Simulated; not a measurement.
# CaMo2Cl6, LDA with spin-orbit coupling: a self-consistent calculation at fixed positions

Program: an electronic-structure code (development build), plane waves with its own PAW datasets. The cell is a known structure type with other elements put in, at an estimated volume. It was generated, and needn't be a real material.

## Input

Lengths are in Å, energies in eV and positions fractional. Keys for the starting density, mixing and convergence are left out.

```yaml
crystal:
  lattice:
    - [6.278634, 0.0, 0.0]
    - [-3.139317, 5.437461, 0.0]
    - [0.0, 0.0, 6.016969]
  atoms:
    - { symbol: Ca, position: [0.0, 0.0, 0.0] }
    - { symbol: Mo, position: [0.33333, 0.66667, 0.5] }
    - { symbol: Mo, position: [0.66667, 0.33333, 0.5] }
    - { symbol: Cl, position: [0.373, 0.0, 0.2899] }
    - { symbol: Cl, position: [0.0, 0.373, 0.2899] }
    - { symbol: Cl, position: [0.627, 0.627, 0.2899] }
    - { symbol: Cl, position: [0.0, 0.627, 0.7101] }
    - { symbol: Cl, position: [0.627, 0.0, 0.7101] }
    - { symbol: Cl, position: [0.373, 0.373, 0.7101] }
kpoints:
  mp_grid: { grid: [4, 4, 3], shift: [0.0, 0.0, 0.5] }
magnetization:
  noncollinear: true
  spin_orbit: true
scf:
  occupations: { method: gaussian, width: 0.0179 }
hamiltonian:
  pseudopotentials: { kind: paw_fr }
  xc: lda
basis:
  ecutwfc: 420
```

## Result

- Free energy: -17732.3326 eV per cell, -1970.2592 eV per atom (its zero depends on the PAW datasets)
- Energy extrapolated to zero smearing: -17732.3321 eV per cell
- Valence electrons: 80
- k-points at the start of the run: 9
- Spin: spinor wavefunctions, with every site's spin moment under 0.01 μB

Electrons near each atom are the smooth valence density's integral over a sphere (radii in Å: Ca 1.40, Mo 1.40, Cl 1.28). The spheres may overlap, only waves up to 11 Å⁻¹ are summed, and the values aren't ionic charges.

| Atom | Electrons |
|---|---|
| Ca 1 | 8.32 |
| Mo 2 | 13.04 |
| Mo 3 | 13.04 |
| Cl 4 | 6.37 |
| Cl 5 | 6.37 |
| Cl 6 | 6.37 |
| Cl 7 | 6.37 |
| Cl 8 | 6.37 |
| Cl 9 | 6.37 |

Long-wave Fourier components of the smooth valence density, as its integral over the cell times exp(-iG·r), in electrons:

| h k l | d, Å | Re | Im |
|---|---|---|---|
| 0 0 1 | 6.017 | -24.3 | 0.00 |
| 0 1 0 | 5.438 | -8.08 | 0.00 |
| 1 0 0 | 5.438 | -8.08 | 0.00 |
| 1 -1 0 | 5.438 | -8.08 | 0.00 |
| 0 1 1 | 4.034 | 17.5 | 0.00 |
| 0 1 -1 | 4.034 | 17.5 | 0.00 |
| 1 0 1 | 4.034 | 17.5 | 0.00 |
| 1 0 -1 | 4.034 | 17.5 | 0.00 |
| 1 -1 1 | 4.034 | 17.5 | 0.00 |
| 1 -1 -1 | 4.034 | 17.5 | 0.00 |
| 1 1 0 | 3.139 | 11.5 | 0.00 |
| 1 -2 0 | 3.139 | 11.5 | 0.00 |
| 2 -1 0 | 3.139 | 11.5 | 0.00 |
| 0 0 2 | 3.009 | 2.78 | 0.00 |

A later search on this cell and these settings reached a lower state, so the state above isn't the ground state.
